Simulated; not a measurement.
# OCH4, RPBE: a self-consistent calculation at fixed positions

Program: an electronic-structure code (development build), plane waves with its own PAW datasets. The system is an isolated atom, molecule or cluster in a periodic box.

## Input

Lengths are in Å, energies in eV and positions fractional. Keys for the starting density, mixing and convergence are left out.

```yaml
crystal:
  lattice:
    - [12.806298, 0.0, 0.0]
    - [0.0, 13.956553, 0.0]
    - [0.0, 0.0, 13.061658]
  atoms:
    - { symbol: O, position: [0.466606949, 0.45269889, 0.431736273] }
    - { symbol: C, position: [0.474282325, 0.535233382, 0.499354195] }
    - { symbol: H, position: [0.514052192, 0.404053329, 0.459449049] }
    - { symbol: H, position: [0.559654822, 0.543900147, 0.515965164] }
    - { symbol: H, position: [0.444351114, 0.595946671, 0.463620817] }
    - { symbol: H, position: [0.440345178, 0.516080622, 0.568263727] }
kpoints:
  mp_grid: { grid: [1, 1, 1], shift: [0.0, 0.0, 0.0] }
magnetization:
  spin_polarized: false
scf:
  occupations: { method: fermi_dirac }
  lower_state_search: "off"
hamiltonian:
  pseudopotentials: { kind: paw }
  xc: rpbe
basis:
  ecutwfc: 420
```

## Result

- Free energy: -885.4242 eV per cell, -147.5707 eV per atom (its zero depends on the PAW datasets)
- Energy extrapolated to zero smearing: -885.4242 eV per cell
- Valence electrons: 14
- k-points at the start of the run: 1
- Spin: not polarised

Electrons near each atom are the smooth valence density's integral over a sphere (radii in Å: O 0.95, C 1.06, H 0.66). The spheres may overlap, only waves up to 11 Å⁻¹ are summed, and the values aren't ionic charges.

| Atom | Electrons |
|---|---|
| O 1 | 5.92 |
| C 2 | 4.76 |
| H 3 | 1.03 |
| H 4 | 0.86 |
| H 5 | 0.95 |
| H 6 | 0.97 |

Long-wave Fourier components of the smooth valence density, as its integral over the cell times exp(-iG·r), in electrons:

| h k l | d, Å | Re | Im |
|---|---|---|---|
| 0 1 0 | 13.957 | -13.0 | -0.53 |
| 0 0 1 | 13.062 | -12.9 | -2.55 |
| 1 0 0 | 12.806 | -13.3 | -2.19 |
| 0 1 1 | 9.537 | 11.2 | 2.69 |
| 0 1 -1 | 9.537 | 12.9 | -1.97 |
| 1 1 0 | 9.436 | 12.2 | 2.58 |
| 1 -1 0 | 9.436 | 12.5 | 1.49 |
| 1 0 1 | 9.144 | 11.8 | 4.44 |
| 1 0 -1 | 9.144 | 12.8 | -0.47 |
| 1 1 1 | 7.649 | -10.1 | -4.36 |
| 1 1 -1 | 7.649 | -12.6 | -0.11 |
| 1 -1 1 | 7.649 | -11.9 | -3.83 |
| 1 -1 -1 | 7.649 | -11.2 | 0.91 |
| 0 2 0 | 6.978 | 10.4 | 0.99 |

This state isn't known to be the ground state.
